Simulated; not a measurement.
# Au2Rb2I6, a composed functional: a self-consistent calculation at fixed positions

Program: an electronic-structure code (development build), plane waves with its own PAW datasets. The cell is strained, with displaced atoms. It was generated, and needn't be a real material.

## Input

Lengths are in Å, energies in eV and positions fractional. Keys for the starting density, mixing and convergence are left out.

```yaml
crystal:
  lattice:
    - [3.364127, 4.077519, 5.993856]
    - [3.292457, -3.65884, 5.753453]
    - [8.598024, 0.078835, 0.008397]
  atoms:
    - { symbol: Au, position: [0.974613, 0.031851, 0.999394] }
    - { symbol: Au, position: [0.508348, 0.503577, 0.493206] }
    - { symbol: Rb, position: [0.707646, 0.74897, 0.768686] }
    - { symbol: Rb, position: [0.267004, 0.245929, 0.226066] }
    - { symbol: I, position: [0.253487, 0.786464, 0.198653] }
    - { symbol: I, position: [0.200587, 0.718034, 0.826607] }
    - { symbol: I, position: [0.727386, 0.186591, 0.824251] }
    - { symbol: I, position: [0.767194, 0.274803, 0.17661] }
    - { symbol: I, position: [0.733027, 0.700078, 0.371113] }
    - { symbol: I, position: [0.298774, 0.256245, 0.679053] }
kpoints:
  mp_grid: { grid: [3, 3, 3], shift: [0.0, 0.5, 0.0] }
magnetization:
  spin_polarized: false
scf:
  occupations: { method: fermi_dirac }
hamiltonian:
  pseudopotentials: { kind: paw }
  xc: { exchange: r2scan, correlation: pbesol }
basis:
  ecutwfc: 500
```

## Result

- Free energy: -78157.8400 eV per cell, -7815.7840 eV per atom (its zero depends on the PAW datasets)
- Energy extrapolated to zero smearing: -78157.8380 eV per cell
- Valence electrons: 158
- k-points at the start of the run: 14
- Spin: not polarised

Electrons near each atom are the smooth valence density's integral over a sphere (radii in Å: Au 1.40, Rb 1.40, I 1.40). The spheres may overlap, only waves up to 11 Å⁻¹ are summed, and the values aren't ionic charges.

| Atom | Electrons |
|---|---|
| Au 1 | 18.08 |
| Au 2 | 17.84 |
| Rb 3 | 7.46 |
| Rb 4 | 7.45 |
| I 5 | 15.10 |
| I 6 | 15.11 |
| I 7 | 15.18 |
| I 8 | 15.27 |
| I 9 | 15.19 |
| I 10 | 15.13 |

Long-wave Fourier components of the smooth valence density, as the integral over the cell of the density times exp(-iG·r), in electrons:

| h k l | d, Å | Re | Im |
|---|---|---|---|
| 0 0 1 | 7.476 | 10.5 | 1.13 |
| 1 0 0 | 6.641 | -5.39 | 4.43 |
| 1 1 1 | 6.394 | 9.49 | -0.49 |
| 0 1 0 | 6.276 | -1.60 | -2.92 |
| 1 1 0 | 5.862 | 45.6 | 2.97 |
| 1 0 1 | 5.793 | 45.1 | -2.80 |
| 0 1 1 | 5.632 | 46.1 | -3.79 |
| 1 0 -1 | 4.413 | 25.7 | 1.35 |
| 0 1 -1 | 4.262 | 24.2 | -11.6 |
| 1 1 2 | 4.241 | 12.1 | -5.87 |
| 2 1 1 | 3.992 | 14.0 | 9.99 |
| 1 -1 0 | 3.862 | 13.2 | -1.88 |
| 1 1 -1 | 3.792 | 51.1 | 10.8 |
| 1 2 1 | 3.782 | 12.3 | -2.80 |

This state isn't known to be the ground state.
